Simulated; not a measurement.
# C4H6O, r2SCAN: a self-consistent calculation at fixed positions

Program: an electronic-structure code (development build), plane waves with its own PAW datasets. The system is an isolated atom, molecule or cluster in a periodic box.

## Input

Lengths are in Å, energies in eV and positions fractional. Keys for the starting density, mixing and convergence are left out.

```yaml
crystal:
  lattice:
    - [13.472307, 0.0, 0.0]
    - [0.0, 13.472307, 0.0]
    - [0.0, 0.0, 13.472307]
  atoms:
    - { symbol: C, position: [0.5, 0.5, 0.5] }
    - { symbol: C, position: [0.604272789, 0.5, 0.542837015] }
    - { symbol: H, position: [0.599946933, 0.5, 0.623627993] }
    - { symbol: H, position: [0.643480334, 0.43385784, 0.517660077] }
    - { symbol: H, position: [0.643480334, 0.56614216, 0.517660077] }
    - { symbol: C, position: [0.447863606, 0.590302884, 0.542837015] }
    - { symbol: H, position: [0.450026534, 0.586556583, 0.623627993] }
    - { symbol: H, position: [0.485540624, 0.657328694, 0.517660077] }
    - { symbol: H, position: [0.370979042, 0.591186534, 0.517660077] }
    - { symbol: C, position: [0.449527028, 0.412578248, 0.541470291] }
    - { symbol: O, position: [0.410048472, 0.344199384, 0.5739072] }
kpoints:
  mp_grid: { grid: [1, 1, 1], shift: [0.0, 0.0, 0.0] }
magnetization:
  spin_polarized: false
scf:
  occupations: { method: fermi_dirac }
  lower_state_search: "off"
hamiltonian:
  pseudopotentials: { kind: paw }
  xc: r2scan
basis:
  ecutwfc: 500
```

## Result

- Free energy: -1668.8167 eV per cell, -151.7106 eV per atom (its zero depends on the PAW datasets)
- Energy extrapolated to zero smearing: -1668.8167 eV per cell
- Valence electrons: 28
- k-points at the start of the run: 1
- Spin: not polarised

Electrons near each atom are the smooth valence density's integral over a sphere (radii in Å: C 1.06, H 0.66, O 0.95). The spheres may overlap, only waves up to 11 Å⁻¹ are summed, and the values aren't ionic charges.

| Atom | Electrons |
|---|---|
| C 1 | 4.44 |
| C 2 | 4.64 |
| H 3 | 0.89 |
| H 4 | 0.88 |
| H 5 | 0.88 |
| C 6 | 4.64 |
| H 7 | 0.89 |
| H 8 | 0.88 |
| H 9 | 0.88 |
| C 10 | 5.04 |
| O 11 | 6.01 |

Long-wave Fourier components of the smooth valence density, as its integral over the cell times exp(-iG·r), in electrons:

| h k l | d, Å | Re | Im |
|---|---|---|---|
| 0 0 1 | 13.472 | -25.7 | 7.44 |
| 0 1 0 | 13.472 | -22.6 | -3.01 |
| 1 0 0 | 13.472 | -23.9 | -2.27 |
| 0 1 1 | 9.526 | 22.4 | -3.03 |
| 0 1 -1 | 9.526 | 19.2 | 8.21 |
| 1 0 1 | 9.526 | 23.1 | -4.30 |
| 1 0 -1 | 9.526 | 20.8 | 8.25 |
| 1 1 0 | 9.526 | 17.3 | 2.77 |
| 1 -1 0 | 9.526 | 21.3 | -2.01 |
| 1 1 1 | 7.778 | -17.8 | 1.38 |
| 1 1 -1 | 7.778 | -14.4 | -6.09 |
| 1 -1 1 | 7.778 | -18.5 | 7.47 |
| 1 -1 -1 | 7.778 | -20.4 | -3.95 |
| 0 0 2 | 6.736 | 19.7 | -12.5 |

This state isn't known to be the ground state.
